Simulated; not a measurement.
# Tb2N2, r2SCAN: a self-consistent calculation at fixed positions

Program: an electronic-structure code (development build), plane waves with its own PAW datasets. The cell is a known structure type with other elements put in, at an estimated volume. It was generated, and needn't be a real material.

## Input

Lengths are in Å, energies in eV and positions fractional. Keys for the starting density, mixing and convergence are left out.

```yaml
crystal:
  lattice:
    - [2.49983, 2.49983, 4.99966]
    - [4.99966, 2.49983, 2.49983]
    - [2.49983, 4.99966, 2.49983]
  atoms:
    - { symbol: Tb, position: [0.0, 0.0, 0.0], spin: 6.0 }
    - { symbol: Tb, position: [0.5, 0.5, 0.5], spin: 6.0 }
    - { symbol: "N", position: [0.25, 0.25, 0.25] }
    - { symbol: "N", position: [0.75, 0.75, 0.75] }
kpoints:
  mp_grid: { grid: [6, 6, 6], shift: [0.5, 0.5, 0.5] }
magnetization:
  spin_polarized: true
  magnetic_field: -223.96
scf:
  occupations: { method: fermi_dirac }
hamiltonian:
  pseudopotentials: { kind: paw }
  xc: r2scan
basis:
  ecutwfc: 500
```

## Result

- Free energy: -20691.2636 eV per cell, -5172.8159 eV per atom (its zero depends on the PAW datasets)
- Energy extrapolated to zero smearing: -20691.2422 eV per cell
- Valence electrons: 48
- k-points at the start of the run: 28
- Spin: collinear
- Total spin moment of the cell: about -12.1 μB

Electrons near each atom are the smooth valence density's integral over a sphere (radii in Å: Tb 1.40, N 1.02). The spheres may overlap, only waves up to 11 Å⁻¹ are summed, and the values aren't ionic charges. The spin moments are the program's own, from other spheres that don't overlap.

| Atom | Electrons | Spin moment, μB |
|---|---|---|
| Tb 1 | 16.77 | -6.00 |
| Tb 2 | 16.77 | -6.00 |
| N 3 | 4.82 | 0.05 |
| N 4 | 4.82 | 0.05 |

Long-wave Fourier components of the smooth valence density, as its integral over the cell times exp(-iG·r), in electrons:

| h k l | d, Å | Re | Im |
|---|---|---|---|
| 2 2 2 | 2.887 | 15.5 | 0.00 |
| 0 1 1 | 2.887 | 15.5 | 0.00 |
| 1 0 1 | 2.887 | 15.5 | 0.00 |
| 1 1 0 | 2.887 | 15.5 | 0.00 |
| 1 2 1 | 2.500 | 25.5 | 0.00 |
| 1 1 2 | 2.500 | 25.5 | 0.00 |
| 2 1 1 | 2.500 | 25.5 | 0.00 |
| 2 3 3 | 1.768 | 15.6 | 0.00 |
| 3 2 3 | 1.768 | 15.6 | 0.00 |
| 3 3 2 | 1.768 | 15.6 | 0.00 |
| 0 1 -1 | 1.768 | 15.6 | 0.00 |
| 1 0 -1 | 1.768 | 15.6 | 0.00 |
| 1 -1 0 | 1.768 | 15.6 | 0.00 |
| 2 3 1 | 1.508 | 7.38 | 0.00 |

This state isn't known to be the ground state. An open f shell has many self-consistent states, and a run often ends in a higher one.
